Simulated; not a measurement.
# Cr2O6Ca2, PBE +U: a self-consistent calculation at fixed positions

Program: an electronic-structure code (development build), plane waves with its own PAW datasets. The cell is a known structure type with other elements put in, at an estimated volume. It was generated, and needn't be a real material.

## Input

Lengths are in Å, energies in eV and positions fractional. Keys for the starting density, mixing and convergence are left out.

```yaml
crystal:
  lattice:
    - [0.0, 3.79947596, 3.79947596]
    - [3.79947596, 0.0, 3.79947596]
    - [3.79947596, 3.79947596, 0.0]
  symmetry: { detect: false, time_reversal: true }
  atoms:
    - { symbol: Cr, position: [0.0, 0.0, 0.0], spin: 2.0 }
    - { symbol: Cr, position: [0.5, 0.5, 0.5], spin: -2.0 }
    - { symbol: O, position: [0.75, 0.25, 0.25] }
    - { symbol: O, position: [0.25, 0.75, 0.75] }
    - { symbol: O, position: [0.25, 0.75, 0.25] }
    - { symbol: O, position: [0.75, 0.25, 0.75] }
    - { symbol: O, position: [0.25, 0.25, 0.75] }
    - { symbol: O, position: [0.75, 0.75, 0.25] }
    - { symbol: Ca, position: [0.25, 0.25, 0.25] }
    - { symbol: Ca, position: [0.75, 0.75, 0.75] }
kpoints:
  mp_grid: { grid: [4, 4, 4], shift: [0.0, 0.0, 0.0] }
magnetization:
  spin_polarized: true
scf:
  occupations: { method: fermi_dirac, width: 0.0787 }
  lower_state_search: "off"
hamiltonian:
  pseudopotentials: { kind: paw }
  xc: pbe
  hubbard:
    projectors: all-electron-ortho-atomic
    sites: [{ l: d, u_eff: 2.97, site: 0 }, { l: d, u_eff: 2.97, site: 1 }]
basis:
  ecutwfc: 420
```

## Result

- Free energy: -13797.0904 eV per cell, -1379.7090 eV per atom (its zero depends on the PAW datasets)
- Energy extrapolated to zero smearing: -13797.0659 eV per cell
- Valence electrons: 84
- k-points at the start of the run: 36
- Spin: collinear
- Total spin moment of the cell: about 0.0 μB

Electrons near each atom are the smooth valence density's integral over a sphere (radii in Å: Cr 1.40, O 0.95, Ca 1.40). The spheres may overlap, only waves up to 11 Å⁻¹ are summed, and the values aren't ionic charges. The spin moments are the program's own, from other spheres that don't overlap.

| Atom | Electrons | Spin moment, μB |
|---|---|---|
| Cr 1 | 14.75 | 1.69 |
| Cr 2 | 14.75 | -1.69 |
| O 3 | 5.73 | 0.00 |
| O 4 | 5.73 | 0.00 |
| O 5 | 5.73 | 0.00 |
| O 6 | 5.73 | 0.00 |
| O 7 | 5.73 | 0.00 |
| O 8 | 5.73 | 0.00 |
| Ca 9 | 8.38 | 0.00 |
| Ca 10 | 8.38 | 0.00 |

Long-wave Fourier components of the smooth valence density, as the integral over the cell of the density times exp(-iG·r), in electrons:

| h k l | d, Å | Re | Im |
|---|---|---|---|
| 0 1 1 | 3.800 | 17.8 | 0.00 |
| 1 0 1 | 3.800 | 17.8 | 0.00 |
| 1 1 0 | 3.800 | 17.8 | 0.00 |
| 1 2 1 | 2.687 | 18.8 | 0.00 |
| 2 1 1 | 2.687 | 18.8 | 0.00 |
| 0 1 -1 | 2.687 | 18.8 | 0.00 |
| 1 0 -1 | 2.687 | 18.8 | 0.00 |
| 1 1 2 | 2.687 | 18.9 | 0.00 |
| 1 -1 0 | 2.687 | 18.7 | 0.00 |
| 0 1 2 | 2.291 | 0.04 | 0.00 |
| 0 2 1 | 2.291 | -0.02 | 0.00 |
| 1 0 2 | 2.291 | 0.04 | 0.00 |
| 1 1 -1 | 2.291 | 0.06 | 0.00 |
| 1 2 2 | 2.291 | -0.04 | 0.00 |

This state isn't known to be the ground state.
